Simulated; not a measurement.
# Li2SnAu, PBE: a self-consistent calculation at fixed positions

Program: an electronic-structure code (development build), plane waves with its own PAW datasets. The cell is a known structure type with other elements put in, at an estimated volume. It was generated, and needn't be a real material.

## Input

Lengths are in Å, energies in eV and positions fractional. Keys for the starting density, mixing and convergence are left out.

```yaml
crystal:
  lattice:
    - [0.0, 3.259356, 3.259356]
    - [3.259356, 0.0, 3.259356]
    - [3.259356, 3.259356, 0.0]
  atoms:
    - { symbol: Li, position: [0.25, 0.25, 0.25] }
    - { symbol: Li, position: [0.75, 0.75, 0.75] }
    - { symbol: Sn, position: [0.5, 0.5, 0.5] }
    - { symbol: Au, position: [0.0, 0.0, 0.0] }
kpoints:
  mp_grid: { grid: [5, 5, 5], shift: [0.0, 0.0, 0.0] }
magnetization:
  spin_polarized: false
scf:
  occupations: { method: fermi_dirac, width: 0.0591 }
  lower_state_search: "off"
hamiltonian:
  pseudopotentials: { kind: paw }
  xc: pbe
basis:
  ecutwfc: 420
```

## Result

- Free energy: -19584.6993 eV per cell, -4896.1748 eV per atom (its zero depends on the PAW datasets)
- Energy extrapolated to zero smearing: -19584.6904 eV per cell
- Valence electrons: 39
- k-points at the start of the run: 10
- Spin: not polarised

Electrons near each atom are the smooth valence density's integral over a sphere (radii in Å: Li 1.40, Sn 1.40, Au 1.40). The spheres may overlap, only waves up to 11 Å⁻¹ are summed, and the values aren't ionic charges.

| Atom | Electrons |
|---|---|
| Li 1 | 2.86 |
| Li 2 | 2.86 |
| Sn 3 | 12.20 |
| Au 4 | 17.76 |

Long-wave Fourier components of the smooth valence density, as the integral over the cell of the density times exp(-iG·r), in electrons:

| h k l | d, Å | Re | Im |
|---|---|---|---|
| 0 0 1 | 3.764 | 4.20 | 0.00 |
| 0 1 0 | 3.764 | 4.20 | 0.00 |
| 1 0 0 | 3.764 | 4.20 | 0.00 |
| 1 1 1 | 3.764 | 4.20 | 0.00 |
| 0 1 1 | 3.259 | 17.3 | 0.00 |
| 1 0 1 | 3.259 | 17.3 | 0.00 |
| 1 1 0 | 3.259 | 17.3 | 0.00 |
| 0 1 -1 | 2.305 | 18.1 | 0.00 |
| 1 0 -1 | 2.305 | 18.1 | 0.00 |
| 1 1 2 | 2.305 | 18.1 | 0.00 |
| 1 2 1 | 2.305 | 18.1 | 0.00 |
| 1 -1 0 | 2.305 | 18.1 | 0.00 |
| 2 1 1 | 2.305 | 18.1 | 0.00 |
| 0 1 2 | 1.966 | 1.74 | 0.00 |

This state isn't known to be the ground state.
